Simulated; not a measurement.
# Au4Rb4O4, PBE: a self-consistent calculation at fixed positions

Program: an electronic-structure code (development build), plane waves with its own PAW datasets. The cell matches entry 8101135 of the Crystallography Open Database, at 1.023 times its volume per atom.

## Input

Lengths are in Å, energies in eV and positions fractional. Keys for the starting density, mixing and convergence are left out.

```yaml
crystal:
  lattice:
    - [0.0, 0.0, 5.863415]
    - [5.006165, -5.006165, 2.931707]
    - [5.006165, 5.006165, -2.931707]
  atoms:
    - { symbol: Au, position: [0.1482, 0.0, 0.2964] }
    - { symbol: Au, position: [0.1482, 0.7036, 0.0] }
    - { symbol: Au, position: [0.8518, 1.0, 0.7036] }
    - { symbol: Au, position: [0.8518, 0.2964, 0.0] }
    - { symbol: Rb, position: [0.5, 0.682, 0.682] }
    - { symbol: Rb, position: [0.182, 0.318, 0.682] }
    - { symbol: Rb, position: [0.5, 0.318, 0.318] }
    - { symbol: Rb, position: [0.818, 0.682, 0.318] }
    - { symbol: O, position: [0.0, 0.378, 0.378] }
    - { symbol: O, position: [0.378, 0.622, 0.378] }
    - { symbol: O, position: [0.0, 0.622, 0.622] }
    - { symbol: O, position: [0.622, 0.378, 0.622] }
kpoints:
  mp_grid: { grid: [4, 3, 3], shift: [0.5, 0.5, 0.5] }
magnetization:
  spin_polarized: false
scf:
  occupations: { method: fermi_dirac }
  lower_state_search: "off"
hamiltonian:
  pseudopotentials: { kind: paw }
  xc: pbe
basis:
  ecutwfc: 420
```

## Result

- Free energy: -67923.2533 eV per cell, -5660.2711 eV per atom (its zero depends on the PAW datasets)
- Energy extrapolated to zero smearing: -67923.1587 eV per cell
- Valence electrons: 136
- k-points at the start of the run: 12
- Spin: not polarised

Electrons near each atom are the smooth valence density's integral over a sphere (radii in Å: Au 1.40, Rb 1.40, O 0.95). The spheres may overlap, only waves up to 11 Å⁻¹ are summed, and the values aren't ionic charges.

| Atom | Electrons |
|---|---|
| Au 1 | 17.55 |
| Au 2 | 17.55 |
| Au 3 | 17.55 |
| Au 4 | 17.55 |
| Rb 5 | 7.71 |
| Rb 6 | 7.71 |
| Rb 7 | 7.71 |
| Rb 8 | 7.71 |
| O 9 | 5.45 |
| O 10 | 5.45 |
| O 11 | 5.45 |
| O 12 | 5.45 |

Long-wave Fourier components of the smooth valence density, as the integral over the cell of the density times exp(-iG·r), in electrons:

| h k l | d, Å | Re | Im |
|---|---|---|---|
| 0 0 1 | 7.080 | -4.76 | 0.00 |
| 0 1 0 | 7.080 | -4.76 | 0.00 |
| 1 0 0 | 5.060 | 33.2 | 0.00 |
| 1 0 -1 | 5.060 | 33.2 | 0.00 |
| 1 1 0 | 5.060 | 33.2 | 0.00 |
| 1 1 -1 | 5.060 | 33.2 | 0.00 |
| 0 1 1 | 5.006 | -2.11 | 0.00 |
| 0 1 -1 | 5.006 | -2.11 | 0.00 |
| 1 0 1 | 3.559 | -4.84 | 0.00 |
| 1 -1 0 | 3.559 | -4.84 | 0.00 |
| 1 -1 -1 | 3.559 | -4.84 | 0.00 |
| 1 0 -2 | 3.559 | -4.84 | 0.00 |
| 1 1 1 | 3.559 | -4.84 | 0.00 |
| 1 1 -2 | 3.559 | -4.84 | 0.00 |

This state isn't known to be the ground state.
